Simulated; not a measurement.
# La4H4Eu2, r2SCAN: a self-consistent calculation at fixed positions

Program: an electronic-structure code (development build), plane waves with its own PAW datasets. The cell is a known structure type with other elements put in, at an estimated volume. It was generated, and needn't be a real material.

## Input

Lengths are in Å, energies in eV and positions fractional. Keys for the starting density, mixing and convergence are left out.

```yaml
crystal:
  lattice:
    - [0.0, 8.45541311, 0.0]
    - [-2.44086866, 4.22770655, 5.22154409]
    - [2.44086866, 4.22770655, 5.22154409]
  atoms:
    - { symbol: La, position: [0.10055, 0.23285, 0.23275] }
    - { symbol: La, position: [0.60055, 0.73285, 0.73275] }
    - { symbol: La, position: [0.39945, 0.26715, 0.26725] }
    - { symbol: La, position: [0.89945, 0.76715, 0.76725] }
    - { symbol: H, position: [0.28, 0.0534, 0.0533] }
    - { symbol: H, position: [0.78, 0.5534, 0.5533] }
    - { symbol: H, position: [0.22, 0.4466, 0.4467] }
    - { symbol: H, position: [0.72, 0.9466, 0.9467] }
    - { symbol: Eu, position: [0.0, 0.0, 0.0], spin: 7.0 }
    - { symbol: Eu, position: [0.5, 0.5, 0.5], spin: -7.0 }
kpoints:
  mp_grid: { grid: [3, 4, 4], shift: [0.5, 0.5, 0.5] }
magnetization:
  spin_polarized: true
scf:
  occupations: { method: fermi_dirac }
hamiltonian:
  pseudopotentials: { kind: paw }
  xc: r2scan
basis:
  ecutwfc: 500
```

## Result

- Free energy: -42679.3344 eV per cell, -4267.9334 eV per atom (its zero depends on the PAW datasets)
- Energy extrapolated to zero smearing: -42679.2024 eV per cell
- Valence electrons: 82
- k-points at the start of the run: 24
- Spin: collinear
- Total spin moment of the cell: about 0.0 μB

Electrons near each atom are the smooth valence density's integral over a sphere (radii in Å: La 1.40, H 0.66, Eu 1.40). The spheres may overlap, only waves up to 11 Å⁻¹ are summed, and the values aren't ionic charges. The spin moments are the program's own, from other spheres that don't overlap.

| Atom | Electrons | Spin moment, μB |
|---|---|---|
| La 1 | 8.72 | -0.01 |
| La 2 | 8.72 | 0.01 |
| La 3 | 8.72 | 0.01 |
| La 4 | 8.72 | -0.01 |
| H 5 | 0.70 | 0.00 |
| H 6 | 0.70 | 0.00 |
| H 7 | 0.70 | 0.00 |
| H 8 | 0.70 | 0.00 |
| Eu 9 | 14.76 | 6.85 |
| Eu 10 | 14.76 | -6.85 |

Long-wave Fourier components of the smooth valence density, as its integral over the cell times exp(-iG·r), in electrons:

| h k l | d, Å | Re | Im |
|---|---|---|---|
| 0 1 1 | 5.221 | 0.22 | 0.00 |
| 1 1 0 | 4.228 | 10.1 | 0.00 |
| 1 0 1 | 4.228 | 10.1 | 0.00 |
| 2 1 1 | 4.228 | 10.1 | 0.00 |
| 1 0 -1 | 3.286 | 33.8 | 0.00 |
| 1 -1 0 | 3.286 | 33.8 | 0.00 |
| 1 1 2 | 3.286 | 23.4 | 0.00 |
| 1 2 1 | 3.286 | 23.4 | 0.00 |
| 2 0 0 | 3.286 | 23.4 | 0.00 |
| 2 2 2 | 3.286 | 33.8 | 0.00 |
| 0 2 2 | 2.611 | 29.0 | 0.00 |
| 0 1 -1 | 2.441 | 28.8 | 0.00 |
| 3 1 2 | 2.441 | 28.8 | 0.00 |
| 3 2 1 | 2.441 | 28.8 | 0.00 |

This state isn't known to be the ground state.
